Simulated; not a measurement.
# Pr2Pd2K2O6, PBE: a self-consistent calculation at fixed positions

Program: an electronic-structure code (development build), plane waves with its own PAW datasets. The cell is a known structure type with other elements put in, at an estimated volume. It was generated, and needn't be a real material.

## Input

Lengths are in Å, energies in eV and positions fractional. Keys for the starting density, mixing and convergence are left out.

```yaml
crystal:
  lattice:
    - [0.0, 3.928301, 0.0]
    - [6.541742, -1.96415, 0.0]
    - [1.832705, 0.0, -7.123953]
  atoms:
    - { symbol: Pr, position: [0.65021, 0.30042, 0.92374] }
    - { symbol: Pr, position: [0.34979, 0.69958, 0.07626] }
    - { symbol: Pd, position: [0.00698, 0.01396, 0.22077] }
    - { symbol: Pd, position: [0.99302, 0.98604, 0.77923] }
    - { symbol: K, position: [0.35638, 0.71276, 0.5629] }
    - { symbol: K, position: [0.64362, 0.28724, 0.4371] }
    - { symbol: O, position: [0.8295, 0.659, 0.8691] }
    - { symbol: O, position: [0.1705, 0.341, 0.1309] }
    - { symbol: O, position: [0.4938, 0.9876, 0.8063] }
    - { symbol: O, position: [0.5062, 0.0124, 0.1937] }
    - { symbol: O, position: [0.1528, 0.3056, 0.7275] }
    - { symbol: O, position: [0.8472, 0.6944, 0.2725] }
kpoints:
  mp_grid: { grid: [5, 3, 3], shift: [0.5, 0.5, 0.5] }
magnetization:
  spin_polarized: false
scf:
  occupations: { method: gaussian, width: 0.0864 }
  lower_state_search: "off"
hamiltonian:
  pseudopotentials: { kind: paw }
  xc: pbe
basis:
  ecutwfc: 420
```

## Result

- Free energy: -34302.1586 eV per cell, -2858.5132 eV per atom (its zero depends on the PAW datasets)
- Energy extrapolated to zero smearing: -34302.0881 eV per cell
- Valence electrons: 116
- k-points at the start of the run: 23
- Spin: not polarised

Electrons near each atom are the smooth valence density's integral over a sphere (radii in Å: Pr 1.40, Pd 1.40, K 1.40, O 0.95). The spheres may overlap, only waves up to 11 Å⁻¹ are summed, and the values aren't ionic charges.

| Atom | Electrons |
|---|---|
| Pr 1 | 10.50 |
| Pr 2 | 10.50 |
| Pd 3 | 17.75 |
| Pd 4 | 17.75 |
| K 5 | 7.89 |
| K 6 | 7.89 |
| O 7 | 5.65 |
| O 8 | 5.65 |
| O 9 | 5.75 |
| O 10 | 5.75 |
| O 11 | 5.63 |
| O 12 | 5.63 |

Long-wave Fourier components of the smooth valence density, as its integral over the cell times exp(-iG·r), in electrons:

| h k l | d, Å | Re | Im |
|---|---|---|---|
| 0 0 1 | 7.124 | 21.0 | 0.00 |
| 0 1 0 | 6.335 | 23.4 | 0.00 |
| 0 1 1 | 5.457 | 6.76 | 0.00 |
| 0 1 -1 | 4.239 | 1.18 | 0.00 |
| 1 -1 0 | 3.752 | 11.4 | 0.00 |
| 1 0 0 | 3.752 | 11.4 | 0.00 |
| 0 0 2 | 3.562 | -25.8 | 0.00 |
| 0 1 2 | 3.500 | -25.5 | 0.00 |
| 1 -1 -1 | 3.426 | 2.59 | 0.00 |
| 1 0 1 | 3.426 | 2.59 | 0.00 |
| 1 0 -1 | 3.223 | 3.63 | 0.00 |
| 1 -1 1 | 3.223 | 3.63 | 0.00 |
| 0 2 1 | 3.206 | -0.75 | 0.00 |
| 0 2 0 | 3.168 | 2.80 | 0.00 |

This state isn't known to be the ground state.
